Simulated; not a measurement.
# KLaPt2, PBE: a self-consistent calculation at fixed positions

Program: an electronic-structure code (development build), plane waves with its own PAW datasets. The cell is a known structure type with other elements put in, at an estimated volume. It was generated, and needn't be a real material.

## Input

Lengths are in Å, energies in eV and positions fractional. Keys for the starting density, mixing and convergence are left out.

```yaml
crystal:
  lattice:
    - [3.894021, 0.0, 0.0]
    - [-1.94701, 3.372327, 0.0]
    - [-1.94701, 1.124109, 6.563709]
  atoms:
    - { symbol: K, position: [0.0, 0.0, 0.0] }
    - { symbol: La, position: [0.5, 0.5, 0.5] }
    - { symbol: Pt, position: [0.24, 0.76, 0.72] }
    - { symbol: Pt, position: [0.76, 0.24, 0.28] }
kpoints:
  mp_grid: { grid: [5, 5, 3], shift: [0.0, 0.0, 0.5] }
magnetization:
  spin_polarized: false
scf:
  occupations: { method: gaussian, width: 0.0412 }
  lower_state_search: "off"
hamiltonian:
  pseudopotentials: { kind: paw }
  xc: pbe
basis:
  ecutwfc: 420
```

## Result

- Free energy: -32833.7258 eV per cell, -8208.4315 eV per atom (its zero depends on the PAW datasets)
- Energy extrapolated to zero smearing: -32833.7258 eV per cell
- Valence electrons: 56
- k-points at the start of the run: 24
- Spin: not polarised

Electrons near each atom are the smooth valence density's integral over a sphere (radii in Å: K 1.40, La 1.40, Pt 1.40). The spheres may overlap, only waves up to 11 Å⁻¹ are summed, and the values aren't ionic charges.

| Atom | Electrons |
|---|---|
| K 1 | 8.11 |
| La 2 | 8.77 |
| Pt 3 | 17.25 |
| Pt 4 | 17.25 |

Long-wave Fourier components of the smooth valence density, as its integral over the cell times exp(-iG·r), in electrons:

| h k l | d, Å | Re | Im |
|---|---|---|---|
| 0 0 1 | 6.564 | -7.02 | 0.00 |
| 1 0 0 | 3.324 | 2.27 | 0.00 |
| 1 -1 -1 | 3.324 | 2.27 | 0.00 |
| 0 1 0 | 3.324 | 2.27 | 0.00 |
| 0 0 2 | 3.282 | -11.8 | 0.00 |
| 1 -1 0 | 3.190 | -13.1 | 0.00 |
| 0 1 1 | 3.190 | -13.1 | 0.00 |
| 1 0 -1 | 3.190 | -13.1 | 0.00 |
| 0 1 -1 | 2.782 | 27.9 | 0.00 |
| 1 0 1 | 2.782 | 27.9 | 0.00 |
| 1 -1 -2 | 2.782 | 27.9 | 0.00 |
| 0 1 2 | 2.562 | 7.11 | 0.00 |
| 1 0 -2 | 2.562 | 7.11 | 0.00 |
| 1 -1 1 | 2.562 | 7.11 | 0.00 |

This state isn't known to be the ground state.
